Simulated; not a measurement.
# Zn2P2Ca, PBE: a self-consistent calculation at fixed positions

Program: an electronic-structure code (development build), plane waves with its own PAW datasets. The cell is strained, with displaced atoms. It was generated, and needn't be a real material.

## Input

Lengths are in Å, energies in eV and positions fractional. Keys for the starting density, mixing and convergence are left out.

```yaml
crystal:
  lattice:
    - [1.997523, 3.413836, 0.059689]
    - [-2.108144, 3.477703, 4.0e-06]
    - [0.101042, 0.058344, 6.732568]
  atoms:
    - { symbol: Zn, position: [0.349088, 0.322846, 0.650245] }
    - { symbol: Zn, position: [0.711733, 0.694808, 0.378108] }
    - { symbol: P, position: [0.327753, 0.32451, 0.252151] }
    - { symbol: P, position: [0.663483, 0.678199, 0.75926] }
    - { symbol: Ca, position: [0.010546, 0.003199, 0.998476] }
kpoints:
  mp_grid: { grid: [5, 5, 3], shift: [0.5, 0.5, 0.5] }
magnetization:
  spin_polarized: false
scf:
  occupations: { method: fermi_dirac }
  lower_state_search: "off"
hamiltonian:
  pseudopotentials: { kind: paw }
  xc: pbe
basis:
  ecutwfc: 420
```

## Result

- Free energy: -9969.5416 eV per cell, -1993.9083 eV per atom (its zero depends on the PAW datasets)
- Energy extrapolated to zero smearing: -9969.5411 eV per cell
- Valence electrons: 44
- k-points at the start of the run: 38
- Spin: not polarised

Electrons near each atom are the smooth valence density's integral over a sphere (radii in Å: Zn 1.40, P 1.39, Ca 1.40). The spheres may overlap, only waves up to 11 Å⁻¹ are summed, and the values aren't ionic charges.

| Atom | Electrons |
|---|---|
| Zn 1 | 11.31 |
| Zn 2 | 11.32 |
| P 3 | 4.61 |
| P 4 | 4.67 |
| Ca 5 | 8.55 |

Long-wave Fourier components of the smooth valence density, as its integral over the cell times exp(-iG·r), in electrons:

| h k l | d, Å | Re | Im |
|---|---|---|---|
| 0 0 1 | 6.730 | -5.57 | 1.32 |
| 0 1 0 | 3.575 | -3.01 | 0.28 |
| 1 0 0 | 3.476 | -3.56 | 0.93 |
| 1 1 0 | 3.444 | -8.19 | 2.34 |
| 0 0 2 | 3.365 | -0.86 | 0.90 |
| 0 1 -1 | 3.180 | 1.98 | -0.33 |
| 0 1 1 | 3.136 | 18.4 | -2.26 |
| 1 0 1 | 3.133 | 18.1 | -4.88 |
| 1 1 1 | 3.088 | 6.95 | 0.16 |
| 1 0 -1 | 3.046 | 1.91 | 0.49 |
| 1 1 -1 | 3.044 | 19.2 | -3.37 |
| 0 1 -2 | 2.471 | 20.1 | 1.63 |
| 1 0 2 | 2.461 | -6.12 | 4.30 |
| 0 1 2 | 2.430 | -6.96 | 2.87 |

This state isn't known to be the ground state.
